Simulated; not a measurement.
# B2Er, r2SCAN +U: a self-consistent calculation at fixed positions

Program: an electronic-structure code (development build), plane waves with its own PAW datasets. The cell is a slab in vacuum. It was generated, and needn't be a real material.

## Input

Lengths are in Å, energies in eV and positions fractional. Keys for the starting density, mixing and convergence are left out.

```yaml
crystal:
  lattice:
    - [3.233945, 0.0, 0.0]
    - [1.657041, -2.818757, 0.0]
    - [0.0, 0.0, 13.732107]
  atoms:
    - { symbol: B, position: [0.334257, 0.353257, 0.065553], spin: 0.0 }
    - { symbol: B, position: [0.701289, 0.665421, 0.071575], spin: 0.0 }
    - { symbol: Er, position: [0.02703, 0.970122, 0.210558], spin: 3.0 }
kpoints:
  mp_grid: { grid: [6, 6, 1], shift: [0.5, 0.0, 0.0] }
magnetization:
  spin_polarized: true
scf:
  occupations: { method: fermi_dirac }
hamiltonian:
  pseudopotentials: { kind: paw }
  xc: r2scan
  hubbard:
    projectors: all-electron-ortho-atomic
    sites: [{ species: Er, l: f, u_eff: 5.19 }]
basis:
  ecutwfc: 500
```

## Result

- Free energy: -12410.9348 eV per cell, -4136.9783 eV per atom (its zero depends on the PAW datasets)
- Energy extrapolated to zero smearing: -12410.9070 eV per cell
- Valence electrons: 28
- k-points at the start of the run: 18
- Spin: collinear
- Total spin moment of the cell: about 4.2 μB

Electrons near each atom are the smooth valence density's integral over a sphere (radii in Å: B 1.15, Er 1.40). The spheres may overlap, only waves up to 11 Å⁻¹ are summed, and the values aren't ionic charges. The spin moments are the program's own, from other spheres that don't overlap.

| Atom | Electrons | Spin moment, μB |
|---|---|---|
| B 1 | 2.79 | 0.07 |
| B 2 | 2.85 | 0.04 |
| Er 3 | 19.98 | 3.20 |

Eigenvalues of the Hubbard occupation matrices (spin up; spin down):

- Er 3 4f: 1.00 1.00 1.00 1.00 1.00 1.00 1.00; 0.00 0.00 0.00 1.00 1.00 1.00 1.00

Long-wave Fourier components of the smooth valence density, as its integral over the cell times exp(-iG·r), in electrons:

| h k l | d, Å | Re | Im |
|---|---|---|---|
| 0 0 1 | 13.732 | 10.6 | -23.1 |
| 0 0 2 | 6.866 | -14.1 | -13.4 |
| 0 0 3 | 4.577 | -11.0 | 8.92 |
| 0 0 4 | 3.433 | 7.91 | 9.91 |
| 1 1 0 | 2.822 | 12.4 | 0.43 |
| 0 1 0 | 2.819 | 12.1 | 2.67 |
| 1 0 0 | 2.788 | 12.5 | -2.16 |
| 1 1 1 | 2.764 | 2.53 | -12.3 |
| 1 1 -1 | 2.764 | 1.96 | 12.8 |
| 0 1 1 | 2.761 | 4.64 | -11.5 |
| 0 1 -1 | 2.761 | -0.40 | 13.0 |
| 0 0 5 | 2.746 | 11.4 | -6.32 |
| 1 0 1 | 2.732 | 0.41 | -12.9 |
| 1 0 -1 | 2.732 | 4.62 | 11.9 |

This state isn't known to be the ground state. An open f shell has many self-consistent states, and a run often ends in a higher one.
